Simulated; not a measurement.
# F5VHf, PBE: a self-consistent calculation at fixed positions

Program: an electronic-structure code (development build), plane waves with its own PAW datasets. The cell is a crystal's, with a point defect. It was generated, and needn't be a real material.

## Input

Lengths are in Å, energies in eV and positions fractional. Keys for the starting density, mixing and convergence are left out.

```yaml
crystal:
  lattice:
    - [-0.008183, 4.074765, 3.934225]
    - [4.064503, -0.05901, 3.985052]
    - [4.065228, 4.126317, -0.059735]
  atoms:
    - { symbol: F, position: [0.247873, 0.24148, 0.752635] }
    - { symbol: F, position: [0.752658, 0.753226, 0.235328] }
    - { symbol: F, position: [0.767342, 0.232673, 0.246389] }
    - { symbol: F, position: [0.240106, 0.747061, 0.760263] }
    - { symbol: F, position: [0.748107, 0.250184, 0.759448] }
    - { symbol: V, position: [0.503095, 0.491579, 0.509782] }
    - { symbol: Hf, position: [0.996693, 0.994039, 0.00362] }
kpoints:
  mp_grid: { grid: [4, 4, 4], shift: [0.0, 0.5, 0.5] }
magnetization:
  spin_polarized: false
scf:
  occupations: { method: fermi_dirac }
  lower_state_search: "off"
hamiltonian:
  pseudopotentials: { kind: paw }
  xc: pbe
basis:
  ecutwfc: 420
```

## Result

- Free energy: -22679.9480 eV per cell, -3239.9926 eV per atom (its zero depends on the PAW datasets)
- Energy extrapolated to zero smearing: -22679.7281 eV per cell
- Valence electrons: 74
- k-points at the start of the run: 32
- Spin: not polarised

Electrons near each atom are the smooth valence density's integral over a sphere (radii in Å: F 0.96, V 1.40, Hf 1.40). The spheres may overlap, only waves up to 11 Å⁻¹ are summed, and the values aren't ionic charges.

| Atom | Electrons |
|---|---|
| F 1 | 6.76 |
| F 2 | 6.78 |
| F 3 | 6.76 |
| F 4 | 6.75 |
| F 5 | 6.74 |
| V 6 | 12.11 |
| Hf 7 | 24.47 |

Long-wave Fourier components of the smooth valence density, as its integral over the cell times exp(-iG·r), in electrons:

| h k l | d, Å | Re | Im |
|---|---|---|---|
| 0 0 1 | 4.733 | 12.5 | 6.45 |
| 0 1 0 | 4.732 | 11.9 | -6.00 |
| 1 0 0 | 4.653 | 12.0 | 6.85 |
| 1 1 1 | 4.641 | 11.1 | 7.26 |
| 1 0 1 | 4.129 | 48.4 | -0.59 |
| 0 1 1 | 4.069 | 36.2 | -0.02 |
| 1 1 0 | 3.988 | 35.9 | 1.87 |
| 0 1 -1 | 2.909 | 19.6 | 2.74 |
| 1 -1 0 | 2.901 | 19.7 | -0.16 |
| 1 1 2 | 2.895 | 19.5 | 1.09 |
| 1 0 -1 | 2.852 | 8.98 | 1.90 |
| 1 2 1 | 2.845 | 8.89 | -0.46 |
| 2 1 1 | 2.830 | 19.2 | 0.21 |
| 1 -1 1 | 2.498 | 9.46 | -4.55 |

This state isn't known to be the ground state.
